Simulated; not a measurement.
# N8Fe4Si4Ga6, PBE: a self-consistent calculation at fixed positions

Program: an electronic-structure code (development build), plane waves with its own PAW datasets. The cell is a stack of two films. It was generated, and needn't be a real material.

## Input

Lengths are in Å, energies in eV and positions fractional. Keys for the starting density, mixing and convergence are left out.

```yaml
crystal:
  lattice:
    - [5.01621, -0.027766, -0.131067]
    - [0.028622, -5.242717, 0.052378]
    - [-0.280733, -0.108834, 10.807158]
  atoms:
    - { symbol: "N", position: [0.476487, 0.726832, 0.199823] }
    - { symbol: "N", position: [0.942334, 0.959874, 0.042736] }
    - { symbol: "N", position: [0.932344, 0.443064, 0.461392] }
    - { symbol: "N", position: [0.460158, 0.272076, 0.330913] }
    - { symbol: Fe, position: [0.05536, 0.820403, 0.428156] }
    - { symbol: Fe, position: [0.557865, 0.945631, 0.318668] }
    - { symbol: Fe, position: [0.555929, 0.441353, 0.201581] }
    - { symbol: Fe, position: [0.037298, 0.283017, 0.069483] }
    - { symbol: "N", position: [0.380064, 0.769224, 0.454212] }
    - { symbol: "N", position: [0.923313, 0.989379, 0.304314] }
    - { symbol: "N", position: [0.953796, 0.486962, 0.215846] }
    - { symbol: "N", position: [0.426107, 0.307704, 0.071444] }
    - { symbol: Si, position: [0.042338, 0.769717, 0.211318] }
    - { symbol: Si, position: [0.577891, 0.985259, 0.058534] }
    - { symbol: Si, position: [0.563944, 0.461471, 0.446405] }
    - { symbol: Si, position: [0.072162, 0.271613, 0.308885] }
    - { symbol: Ga, position: [0.381314, 0.60624, 0.908328] }
    - { symbol: Ga, position: [0.953673, 0.598363, 0.690506] }
    - { symbol: Ga, position: [0.924421, 0.066744, 0.894329] }
    - { symbol: Ga, position: [0.41562, 0.10858, 0.685465] }
    - { symbol: Ga, position: [0.643412, 0.80234, 0.583116] }
    - { symbol: Ga, position: [0.164329, 0.840711, 0.785489] }
kpoints:
  mp_grid: { grid: [4, 4, 2], shift: [0.0, 0.0, 0.5] }
magnetization:
  spin_polarized: false
scf:
  occupations: { method: cold, width: 0.0974 }
  lower_state_search: "off"
hamiltonian:
  pseudopotentials: { kind: paw }
  xc: pbe
basis:
  ecutwfc: 420
```

## Result

- Free energy: -46218.9527 eV per cell, -2100.8615 eV per atom (its zero depends on the PAW datasets)
- Energy extrapolated to zero smearing: -46218.9544 eV per cell
- Valence electrons: 198
- k-points at the start of the run: 16
- Spin: not polarised

Electrons near each atom are the smooth valence density's integral over a sphere (radii in Å: N 1.02, Fe 1.40, Si 1.40, Ga 1.40). The spheres may overlap, only waves up to 11 Å⁻¹ are summed, and the values aren't ionic charges.

| Atom | Electrons |
|---|---|
| N 1 | 5.39 |
| N 2 | 5.25 |
| N 3 | 4.80 |
| N 4 | 5.40 |
| Fe 5 | 17.30 |
| Fe 6 | 17.22 |
| Fe 7 | 18.36 |
| Fe 8 | 16.56 |
| N 9 | 5.25 |
| N 10 | 5.58 |
| N 11 | 5.52 |
| N 12 | 5.07 |
| Si 13 | 5.42 |
| Si 14 | 4.01 |
| Si 15 | 4.76 |
| Si 16 | 5.54 |
| Ga 17 | 12.11 |
| Ga 18 | 12.53 |
| Ga 19 | 13.14 |
| Ga 20 | 12.06 |
| Ga 21 | 12.77 |
| Ga 22 | 13.42 |

Long-wave Fourier components of the smooth valence density, as its integral over the cell times exp(-iG·r), in electrons:

| h k l | d, Å | Re | Im |
|---|---|---|---|
| 0 0 1 | 10.794 | -1.23 | -19.3 |
| 0 0 2 | 5.397 | -15.7 | 4.80 |
| 0 1 0 | 5.242 | 11.9 | 19.9 |
| 1 0 0 | 5.011 | 2.99 | -3.61 |
| 0 1 1 | 4.754 | -25.9 | -21.8 |
| 0 1 -1 | 4.678 | 5.84 | -40.2 |
| 1 0 -1 | 4.638 | -3.69 | -24.3 |
| 1 0 1 | 4.457 | 22.9 | 6.35 |
| 0 1 2 | 3.799 | -17.9 | 20.6 |
| 1 0 -2 | 3.772 | 7.88 | -7.77 |
| 0 1 -2 | 3.722 | 19.3 | -24.6 |
| 1 1 0 | 3.644 | 7.21 | 1.76 |
| 1 -1 0 | 3.601 | 1.68 | 0.67 |
| 0 0 3 | 3.598 | 9.21 | -5.25 |

This state isn't known to be the ground state.
